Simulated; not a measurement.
# B3N6LiBa4, r2SCAN: a self-consistent calculation at fixed positions

Program: an electronic-structure code (development build), plane waves with its own PAW datasets. The cell is a known structure type with other elements put in, at an estimated volume. It was generated, and needn't be a real material.

## Input

Lengths are in Å, energies in eV and positions fractional. Keys for the starting density, mixing and convergence are left out.

```yaml
crystal:
  lattice:
    - [-3.901717, 3.901717, 3.901717]
    - [3.901717, -3.901717, 3.901717]
    - [3.901717, 3.901717, -3.901717]
  atoms:
    - { symbol: B, position: [0.0, 0.5, 0.5] }
    - { symbol: B, position: [0.5, 0.0, 0.5] }
    - { symbol: B, position: [0.5, 0.5, 0.0] }
    - { symbol: "N", position: [0.0, 0.3179, 0.3179] }
    - { symbol: "N", position: [0.3179, 0.0, 0.3179] }
    - { symbol: "N", position: [0.0, 0.6821, 0.6821] }
    - { symbol: "N", position: [0.6821, 0.0, 0.6821] }
    - { symbol: "N", position: [0.3179, 0.3179, 0.0] }
    - { symbol: "N", position: [0.6821, 0.6821, 0.0] }
    - { symbol: Li, position: [0.0, 0.0, 0.0] }
    - { symbol: Ba, position: [0.5, 0.5, 0.5] }
    - { symbol: Ba, position: [0.5, 0.0, 0.0] }
    - { symbol: Ba, position: [0.0, 0.0, 0.5] }
    - { symbol: Ba, position: [0.0, 0.5, 0.0] }
kpoints:
  mp_grid: { grid: [3, 3, 3], shift: [0.0, 0.0, 0.0] }
magnetization:
  spin_polarized: false
scf:
  occupations: { method: gaussian, width: 0.069 }
  lower_state_search: "off"
hamiltonian:
  pseudopotentials: { kind: paw }
  xc: r2scan
basis:
  ecutwfc: 500
```

## Result

- Free energy: -26857.1088 eV per cell, -1918.3649 eV per atom (its zero depends on the PAW datasets)
- Energy extrapolated to zero smearing: -26857.1088 eV per cell
- Valence electrons: 82
- k-points at the start of the run: 4
- Spin: not polarised

Electrons near each atom are the smooth valence density's integral over a sphere (radii in Å: B 1.15, N 1.02, Li 1.40, Ba 1.40). The spheres may overlap, only waves up to 11 Å⁻¹ are summed, and the values aren't ionic charges.

| Atom | Electrons |
|---|---|
| B 1 | 3.88 |
| B 2 | 3.88 |
| B 3 | 3.88 |
| N 4 | 5.00 |
| N 5 | 5.00 |
| N 6 | 5.00 |
| N 7 | 5.00 |
| N 8 | 5.00 |
| N 9 | 5.00 |
| Li 10 | 2.54 |
| Ba 11 | 7.42 |
| Ba 12 | 7.42 |
| Ba 13 | 7.42 |
| Ba 14 | 7.42 |

Long-wave Fourier components of the smooth valence density, as its integral over the cell times exp(-iG·r), in electrons:

| h k l | d, Å | Re | Im |
|---|---|---|---|
| 0 0 1 | 5.518 | 1.81 | 0.00 |
| 0 1 0 | 5.518 | 1.81 | 0.00 |
| 0 1 -1 | 5.518 | 1.81 | 0.00 |
| 1 0 0 | 5.518 | 1.81 | 0.00 |
| 1 0 -1 | 5.518 | 1.81 | 0.00 |
| 1 -1 0 | 5.518 | 1.81 | 0.00 |
| 1 1 -1 | 3.902 | -1.82 | 0.00 |
| 1 -1 1 | 3.902 | -1.82 | 0.00 |
| 1 -1 -1 | 3.902 | -1.82 | 0.00 |
| 0 2 -1 | 3.186 | -10.7 | 0.00 |
| 1 1 0 | 3.186 | -10.7 | 0.00 |
| 1 1 -2 | 3.186 | -10.7 | 0.00 |
| 2 0 -1 | 3.186 | -10.7 | 0.00 |
| 0 1 1 | 3.186 | -10.7 | 0.00 |

This state isn't known to be the ground state.
